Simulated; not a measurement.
# Ag2Yb2SeS3, PBE: a self-consistent calculation at fixed positions

Program: an electronic-structure code (development build), plane waves with its own PAW datasets. The cell is a crystal's, with a point defect. It was generated, and needn't be a real material.

## Input

Lengths are in Å, energies in eV and positions fractional. Keys for the starting density, mixing and convergence are left out.

```yaml
crystal:
  lattice:
    - [0.044049, 5.73408, 0.018375]
    - [5.354841, 0.044049, 0.024352]
    - [2.672613, 2.868818, -6.010836]
  atoms:
    - { symbol: Ag, position: [0.509472, 0.503438, 0.017097] }
    - { symbol: Ag, position: [0.224039, 0.70898, 0.502228] }
    - { symbol: Yb, position: [0.981984, 0.995131, 0.011238] }
    - { symbol: Yb, position: [0.759115, 0.281982, 0.48101] }
    - { symbol: Se, position: [0.28152, 0.290095, 0.428533] }
    - { symbol: S, position: [0.002434, 0.540633, 0.911568] }
    - { symbol: S, position: [0.467598, 0.941506, 0.069838] }
    - { symbol: S, position: [0.711438, 0.687678, 0.596687] }
kpoints:
  mp_grid: { grid: [4, 4, 3], shift: [0.0, 0.5, 0.5] }
magnetization:
  spin_polarized: false
scf:
  occupations: { method: fermi_dirac }
  lower_state_search: "off"
hamiltonian:
  pseudopotentials: { kind: paw }
  xc: pbe
basis:
  ecutwfc: 420
```

## Result

- Free energy: -50952.8623 eV per cell, -6369.1078 eV per atom (its zero depends on the PAW datasets)
- Energy extrapolated to zero smearing: -50952.6832 eV per cell
- Valence electrons: 120
- k-points at the start of the run: 24
- Spin: not polarised

Electrons near each atom are the smooth valence density's integral over a sphere (radii in Å: Ag 1.40, Yb 1.40, Se 1.40, S 1.32). The spheres may overlap, only waves up to 11 Å⁻¹ are summed, and the values aren't ionic charges.

| Atom | Electrons |
|---|---|
| Ag 1 | 18.10 |
| Ag 2 | 18.07 |
| Yb 3 | 21.93 |
| Yb 4 | 21.97 |
| Se 5 | 15.16 |
| S 6 | 5.36 |
| S 7 | 5.29 |
| S 8 | 5.32 |

Long-wave Fourier components of the smooth valence density, as its integral over the cell times exp(-iG·r), in electrons:

| h k l | d, Å | Re | Im |
|---|---|---|---|
| 0 0 1 | 6.032 | -8.34 | -8.49 |
| 1 0 0 | 5.191 | 4.12 | -2.50 |
| 1 0 1 | 5.165 | -2.41 | 11.9 |
| 0 1 0 | 4.910 | -9.38 | -9.59 |
| 0 1 1 | 4.878 | 6.26 | 13.1 |
| 1 1 1 | 3.945 | 10.1 | -6.05 |
| 1 -1 0 | 3.883 | 9.07 | -0.45 |
| 1 1 0 | 3.318 | 41.1 | 4.82 |
| 1 0 -1 | 3.302 | 7.68 | 2.32 |
| 1 1 2 | 3.285 | 41.7 | -3.76 |
| 1 0 2 | 3.282 | 12.1 | 4.50 |
| 1 -1 1 | 3.268 | 43.3 | -2.58 |
| 1 -1 -1 | 3.262 | 41.6 | 6.13 |
| 0 1 -1 | 3.229 | 22.7 | 15.5 |

This state isn't known to be the ground state.
